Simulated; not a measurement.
# SrGe2Cd2, PBE: a self-consistent calculation at fixed positions

Program: an electronic-structure code (development build), plane waves with its own PAW datasets. The cell matches entry 7222881 of the Crystallography Open Database, at 0.987 times its volume per atom.

## Input

Lengths are in Å, energies in eV and positions fractional. Keys for the starting density, mixing and convergence are left out.

```yaml
crystal:
  lattice:
    - [0.0, 4.540586, 0.0]
    - [4.540586, 0.0, 0.0]
    - [2.270293, 2.270293, -5.790243]
  atoms:
    - { symbol: Sr, position: [0.0, 0.0, 0.0] }
    - { symbol: Ge, position: [0.391, 0.391, 0.218] }
    - { symbol: Ge, position: [0.609, 0.609, 0.782] }
    - { symbol: Cd, position: [0.75, 0.25, 0.5] }
    - { symbol: Cd, position: [0.25, 0.75, 0.5] }
kpoints:
  mp_grid: { grid: [4, 4, 3], shift: [0.5, 0.5, 0.5] }
magnetization:
  spin_polarized: false
scf:
  occupations: { method: gaussian, width: 0.2771 }
  lower_state_search: "off"
hamiltonian:
  pseudopotentials: { kind: paw }
  xc: pbe
basis:
  ecutwfc: 420
```

## Result

- Free energy: -28644.6923 eV per cell, -5728.9385 eV per atom (its zero depends on the PAW datasets)
- Energy extrapolated to zero smearing: -28644.6580 eV per cell
- Valence electrons: 78
- k-points at the start of the run: 16
- Spin: not polarised

Electrons near each atom are the smooth valence density's integral over a sphere (radii in Å: Sr 1.40, Ge 1.40, Cd 1.40). The spheres may overlap, only waves up to 11 Å⁻¹ are summed, and the values aren't ionic charges.

| Atom | Electrons |
|---|---|
| Sr 1 | 7.98 |
| Ge 2 | 12.92 |
| Ge 3 | 12.92 |
| Cd 4 | 18.80 |
| Cd 5 | 18.80 |

Long-wave Fourier components of the smooth valence density, as its integral over the cell times exp(-iG·r), in electrons:

| h k l | d, Å | Re | Im |
|---|---|---|---|
| 0 0 1 | 5.790 | -22.8 | 0.00 |
| 0 1 0 | 4.227 | -11.3 | 0.00 |
| 0 1 1 | 4.227 | -11.3 | 0.00 |
| 1 0 0 | 4.227 | -11.3 | 0.00 |
| 1 0 1 | 4.227 | -11.3 | 0.00 |
| 1 1 1 | 3.211 | -3.14 | 0.00 |
| 1 -1 0 | 3.211 | -3.16 | 0.00 |
| 0 1 2 | 2.941 | 13.4 | 0.00 |
| 0 1 -1 | 2.941 | 13.4 | 0.00 |
| 1 0 2 | 2.941 | 13.4 | 0.00 |
| 1 0 -1 | 2.941 | 13.4 | 0.00 |
| 0 0 2 | 2.895 | 13.0 | 0.00 |
| 1 1 0 | 2.808 | 33.6 | 0.00 |
| 1 1 2 | 2.808 | 33.6 | 0.00 |

This state isn't known to be the ground state.
